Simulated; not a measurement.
# Ca2Ti2Si2O10, r2SCAN: a self-consistent calculation at fixed positions

Program: an electronic-structure code (development build), plane waves with its own PAW datasets. The cell is strained, with displaced atoms. It was generated, and needn't be a real material.

## Input

Lengths are in Å, energies in eV and positions fractional. Keys for the starting density, mixing and convergence are left out.

```yaml
crystal:
  lattice:
    - [3.323721, 4.273897, 0.072493]
    - [3.377522, -4.31442, -0.02129]
    - [2.872858, -0.087312, -6.351461]
  atoms:
    - { symbol: Ca, position: [0.163869, 0.807386, 0.25143] }
    - { symbol: Ca, position: [0.826625, 0.153065, 0.757043] }
    - { symbol: Ti, position: [0.51361, 0.491745, 0.00038] }
    - { symbol: Ti, position: [0.510992, 0.510925, 0.474325] }
    - { symbol: Si, position: [0.177102, 0.807836, 0.763067] }
    - { symbol: Si, position: [0.82256, 0.183343, 0.251781] }
    - { symbol: O, position: [0.579367, 0.437756, 0.751644] }
    - { symbol: O, position: [0.412662, 0.578347, 0.256985] }
    - { symbol: O, position: [0.263406, 0.124991, 0.58614] }
    - { symbol: O, position: [0.871854, 0.747883, 0.910305] }
    - { symbol: O, position: [0.746621, 0.88966, 0.410523] }
    - { symbol: O, position: [0.129512, 0.25849, 0.083494] }
    - { symbol: O, position: [0.398127, 0.820807, 0.85933] }
    - { symbol: O, position: [0.192852, 0.605709, 0.615782] }
    - { symbol: O, position: [0.623544, 0.184383, 0.11163] }
    - { symbol: O, position: [0.814037, 0.382783, 0.390155] }
kpoints:
  mp_grid: { grid: [4, 4, 3], shift: [0.5, 0.5, 0.5] }
magnetization:
  spin_polarized: false
scf:
  occupations: { method: gaussian, width: 0.0133 }
  lower_state_search: "off"
hamiltonian:
  pseudopotentials: { kind: paw }
  xc: r2scan
basis:
  ecutwfc: 500
```

## Result

- Free energy: -15641.6904 eV per cell, -977.6057 eV per atom (its zero depends on the PAW datasets)
- Energy extrapolated to zero smearing: -15641.6904 eV per cell
- Valence electrons: 112
- k-points at the start of the run: 24
- Spin: not polarised

Electrons near each atom are the smooth valence density's integral over a sphere (radii in Å: Ca 1.40, Ti 1.40, Si 1.40, O 0.95). The spheres may overlap, only waves up to 11 Å⁻¹ are summed, and the values aren't ionic charges.

| Atom | Electrons |
|---|---|
| Ca 1 | 8.61 |
| Ca 2 | 8.53 |
| Ti 3 | 11.98 |
| Ti 4 | 12.18 |
| Si 5 | 7.26 |
| Si 6 | 7.31 |
| O 7 | 5.79 |
| O 8 | 5.93 |
| O 9 | 5.81 |
| O 10 | 5.91 |
| O 11 | 5.91 |
| O 12 | 5.84 |
| O 13 | 5.98 |
| O 14 | 5.83 |
| O 15 | 5.92 |
| O 16 | 5.90 |

Long-wave Fourier components of the smooth valence density, as the integral over the cell of the density times exp(-iG·r), in electrons:

| h k l | d, Å | Re | Im |
|---|---|---|---|
| 0 0 1 | 6.372 | -0.30 | -0.58 |
| 0 1 0 | 4.993 | -16.1 | 0.81 |
| 1 0 0 | 4.982 | -16.2 | 1.82 |
| 0 1 1 | 4.812 | 3.14 | 1.18 |
| 1 0 1 | 4.715 | -3.06 | 1.17 |
| 1 -1 0 | 4.293 | 8.72 | 1.34 |
| 1 -1 -1 | 3.597 | -0.59 | -1.32 |
| 1 -1 1 | 3.525 | 1.99 | -1.20 |
| 1 0 -1 | 3.433 | -0.07 | 1.27 |
| 0 1 -1 | 3.404 | 1.42 | -3.65 |
| 1 1 1 | 3.339 | 1.30 | -0.96 |
| 0 1 2 | 3.236 | -27.3 | -4.98 |
| 0 0 2 | 3.186 | 0.96 | 3.90 |
| 1 0 2 | 3.180 | -26.7 | -0.12 |

This state isn't known to be the ground state.
